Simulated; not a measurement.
# Fe2Cl4, r2SCAN +U with spin-orbit coupling: a self-consistent calculation at fixed positions

Program: an electronic-structure code (development build), plane waves with its own PAW datasets. The cell is a known structure type with other elements put in, at an estimated volume. It was generated, and needn't be a real material.

## Input

Lengths are in Å, energies in eV and positions fractional. Keys for the starting density, mixing and convergence are left out.

```yaml
crystal:
  lattice:
    - [3.816281, 0.0, 0.0]
    - [0.0, 3.345506, 0.0]
    - [0.0, 0.0, 11.018135]
  atoms:
    - { symbol: Fe, position: [0.0, 0.5, 0.0], spin: 4, spin_axis: [0.0, 0.0, 1.0] }
    - { symbol: Fe, position: [0.5, 0.0, 0.5], spin: -4, spin_axis: [0.0, 0.0, 1.0] }
    - { symbol: Cl, position: [0.173, 0.0, 0.132] }
    - { symbol: Cl, position: [0.327, 0.5, 0.632] }
    - { symbol: Cl, position: [0.673, 0.5, 0.368] }
    - { symbol: Cl, position: [0.827, 0.0, 0.868] }
kpoints:
  mp_grid: { grid: [5, 5, 2], shift: [0.0, 0.0, 0.5] }
magnetization:
  noncollinear: true
  spin_orbit: true
scf:
  occupations: { method: cold, width: 0.1128 }
hamiltonian:
  pseudopotentials: { kind: paw_fr }
  xc: r2scan
  hubbard:
    sites: [{ species: Fe, l: d, u: 6.54, j: 0.85 }]
    projectors: all-electron-ortho-atomic
basis:
  ecutwfc: 500
```

## Result

- Free energy: -13305.7209 eV per cell, -2217.6202 eV per atom (its zero depends on the PAW datasets)
- Energy extrapolated to zero smearing: -13305.7209 eV per cell
- Valence electrons: 60
- k-points at the start of the run: 9
- Spin: spinor wavefunctions
- Total spin moment of the cell: about (0.0, 0.0, 0.0) μB

Electrons near each atom are the smooth valence density's integral over a sphere (radii in Å: Fe 1.40, Cl 1.28). The spheres may overlap, only waves up to 11 Å⁻¹ are summed, and the values aren't ionic charges. The spin moments are the program's own, under a smooth weight round each atom that overlaps its neighbours', so an atom can show some of a neighbour's spin and they needn't add up to the total.

| Atom | Electrons | Spin moment (x, y, z), μB |
|---|---|---|
| Fe 1 | 15.24 | 0.00, 0.00, 3.48 |
| Fe 2 | 15.24 | 0.00, 0.00, -3.48 |
| Cl 3 | 6.32 | 0.00, 0.00, 0.15 |
| Cl 4 | 6.32 | 0.00, 0.00, -0.15 |
| Cl 5 | 6.32 | 0.00, 0.00, -0.15 |
| Cl 6 | 6.32 | 0.00, 0.00, 0.15 |

Eigenvalues of the Hubbard occupation matrices (spin and orbital together):

- Fe 1 3d: 0.02 0.02 0.03 0.20 0.97 0.99 1.00 1.00 1.00 1.00
- Fe 2 3d: 0.02 0.02 0.03 0.20 0.97 0.99 1.00 1.00 1.00 1.00

Long-wave Fourier components of the smooth valence density, as the integral over the cell of the density times exp(-iG·r), in electrons:

| h k l | d, Å | Re | Im |
|---|---|---|---|
| 0 0 2 | 5.509 | 26.0 | 0.00 |
| 1 0 1 | 3.606 | 30.0 | 0.00 |
| 1 0 -1 | 3.606 | 30.0 | 0.00 |
| 0 1 1 | 3.201 | -12.8 | 0.00 |
| 0 1 -1 | 3.201 | -12.8 | 0.00 |
| 1 0 2 | 3.137 | -13.1 | 0.00 |
| 1 0 -2 | 3.137 | 13.1 | 0.00 |
| 0 0 4 | 2.755 | 9.39 | 0.00 |
| 1 0 3 | 2.646 | 16.8 | 0.00 |
| 1 0 -3 | 2.646 | 16.8 | 0.00 |
| 1 1 0 | 2.516 | -15.4 | 0.00 |
| 1 -1 0 | 2.516 | -15.4 | 0.00 |
| 0 1 3 | 2.473 | -28.0 | 0.00 |
| 0 1 -3 | 2.473 | -28.0 | 0.00 |

This state isn't known to be the ground state.
